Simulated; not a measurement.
# Li2ErTeC6, r2SCAN: a self-consistent calculation at fixed positions

Program: an electronic-structure code (development build), plane waves with its own PAW datasets. The cell is a known structure type with other elements put in, at an estimated volume. It was generated, and needn't be a real material.

## Input

Lengths are in Å, energies in eV and positions fractional. Keys for the starting density, mixing and convergence are left out.

```yaml
crystal:
  lattice:
    - [2.673894, -4.631318, 0.0]
    - [-2.673894, 1.543769, 4.772746]
    - [-2.673894, -4.631318, 0.0]
  atoms:
    - { symbol: Li, position: [0.572, 0.858, 0.714] }
    - { symbol: Li, position: [0.53, 0.295, 0.235] }
    - { symbol: Er, position: [0.0004, 0.0006, 0.9998], spin: 3.0 }
    - { symbol: Te, position: [0.9884, 0.4826, 0.5058] }
    - { symbol: C, position: [0.838, 0.213, 0.873] }
    - { symbol: C, position: [0.086, 0.213, 0.289] }
    - { symbol: C, position: [0.502, 0.213, 0.625] }
    - { symbol: C, position: [0.84, 0.731, 0.777] }
    - { symbol: C, position: [0.508, 0.731, 0.383] }
    - { symbol: C, position: [0.114, 0.731, 0.109] }
kpoints:
  mp_grid: { grid: [5, 4, 4], shift: [0.0, 0.5, 0.0] }
magnetization:
  spin_polarized: true
scf:
  occupations: { method: fermi_dirac }
hamiltonian:
  pseudopotentials: { kind: paw }
  xc: r2scan
basis:
  ecutwfc: 500
```

## Result

- Free energy: -20989.9479 eV per cell, -2098.9948 eV per atom (its zero depends on the PAW datasets)
- Energy extrapolated to zero smearing: -20989.8597 eV per cell
- Valence electrons: 68
- k-points at the start of the run: 40
- Spin: collinear
- Total spin moment of the cell: about 2.1 μB

Electrons near each atom are the smooth valence density's integral over a sphere (radii in Å: Li 1.40, Er 1.40, Te 1.40, C 1.06). The spheres may overlap, only waves up to 11 Å⁻¹ are summed, and the values aren't ionic charges. The spin moments are the program's own, from other spheres that don't overlap.

| Atom | Electrons | Spin moment, μB |
|---|---|---|
| Li 1 | 3.56 | 0.00 |
| Li 2 | 3.26 | -0.01 |
| Er 3 | 21.21 | 2.85 |
| Te 4 | 14.89 | 0.00 |
| C 5 | 3.67 | -0.18 |
| C 6 | 3.67 | -0.13 |
| C 7 | 3.67 | 0.08 |
| C 8 | 3.52 | -0.27 |
| C 9 | 3.52 | 0.23 |
| C 10 | 3.52 | -0.26 |

Long-wave Fourier components of the smooth valence density, as its integral over the cell times exp(-iG·r), in electrons:

| h k l | d, Å | Re | Im |
|---|---|---|---|
| 0 1 0 | 4.773 | 7.83 | -1.69 |
| 0 0 1 | 4.407 | 5.30 | 0.86 |
| 1 0 1 | 4.407 | 5.30 | -0.86 |
| 1 -1 0 | 4.407 | 5.30 | 0.86 |
| 0 1 1 | 3.889 | 25.7 | 3.84 |
| 1 -1 1 | 3.889 | 25.7 | -3.83 |
| 1 0 0 | 3.889 | 25.7 | 3.83 |
| 0 1 -1 | 2.832 | 23.7 | -0.18 |
| 1 -2 0 | 2.832 | 23.7 | 0.19 |
| 1 1 1 | 2.832 | 23.7 | -0.19 |
| 1 0 2 | 2.674 | 19.5 | -0.08 |
| 1 -1 -1 | 2.674 | 19.5 | -0.08 |
| 2 -1 1 | 2.674 | 19.5 | 0.07 |
| 1 -2 1 | 2.436 | 4.26 | 0.72 |

A later search on this cell and these settings reached a state 5.2 meV per atom lower, so the state above isn't the ground state. An open f shell has many self-consistent states, and a run often ends in a higher one.
